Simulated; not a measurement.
# RhTm, a composed functional: a self-consistent calculation at fixed positions

Program: an electronic-structure code (development build), plane waves with its own PAW datasets. The cell matches entry 2310185 of the Crystallography Open Database, at 0.976 times its volume per atom.

## Input

Lengths are in Å, energies in eV and positions fractional. Keys for the starting density, mixing and convergence are left out.

```yaml
crystal:
  lattice:
    - [3.33052392, 0.0, 0.0]
    - [0.0, 3.33052392, 0.0]
    - [0.0, 0.0, 3.33052392]
  atoms:
    - { symbol: Rh, position: [0.0, 0.0, 0.0] }
    - { symbol: Tm, position: [0.5, 0.5, 0.5] }
kpoints:
  mp_grid: { grid: [5, 5, 5], shift: [0.0, 0.0, 0.0] }
magnetization:
  spin_polarized: false
scf:
  occupations: { method: fermi_dirac }
hamiltonian:
  pseudopotentials: { kind: paw }
  xc: { exchange: r2scan, correlation: pbesol }
basis:
  ecutwfc: 500
```

## Result

- Free energy: -19357.8288 eV per cell, -9678.9144 eV per atom (its zero depends on the PAW datasets)
- Energy extrapolated to zero smearing: -19357.6669 eV per cell
- Valence electrons: 40
- k-points at the start of the run: 63 (the crystal's symmetry wasn't imposed)
- Spin: not polarised

Electrons near each atom are the smooth valence density's integral over a sphere (radii in Å: Rh 1.40, Tm 1.40). The spheres may overlap, only waves up to 11 Å⁻¹ are summed, and the values aren't ionic charges.

| Atom | Electrons |
|---|---|
| Rh 1 | 16.27 |
| Tm 2 | 20.99 |

Long-wave Fourier components of the smooth valence density, as its integral over the cell times exp(-iG·r), in electrons:

| h k l | d, Å | Re | Im |
|---|---|---|---|
| 0 0 1 | 3.330 | -4.97 | 0.00 |
| 0 1 0 | 3.330 | -4.97 | 0.00 |
| 1 0 0 | 3.330 | -4.97 | 0.00 |
| 0 1 1 | 2.355 | 21.8 | 0.00 |
| 0 1 -1 | 2.355 | 21.8 | 0.00 |
| 1 0 1 | 2.355 | 21.8 | 0.00 |
| 1 0 -1 | 2.355 | 21.8 | 0.00 |
| 1 1 0 | 2.355 | 21.8 | 0.00 |
| 1 -1 0 | 2.355 | 21.8 | 0.00 |
| 1 1 1 | 1.923 | -4.94 | 0.00 |
| 1 1 -1 | 1.923 | -4.94 | 0.00 |
| 1 -1 1 | 1.923 | -4.94 | 0.00 |
| 1 -1 -1 | 1.923 | -4.94 | 0.00 |
| 0 0 2 | 1.665 | 14.2 | 0.00 |

This state isn't known to be the ground state.
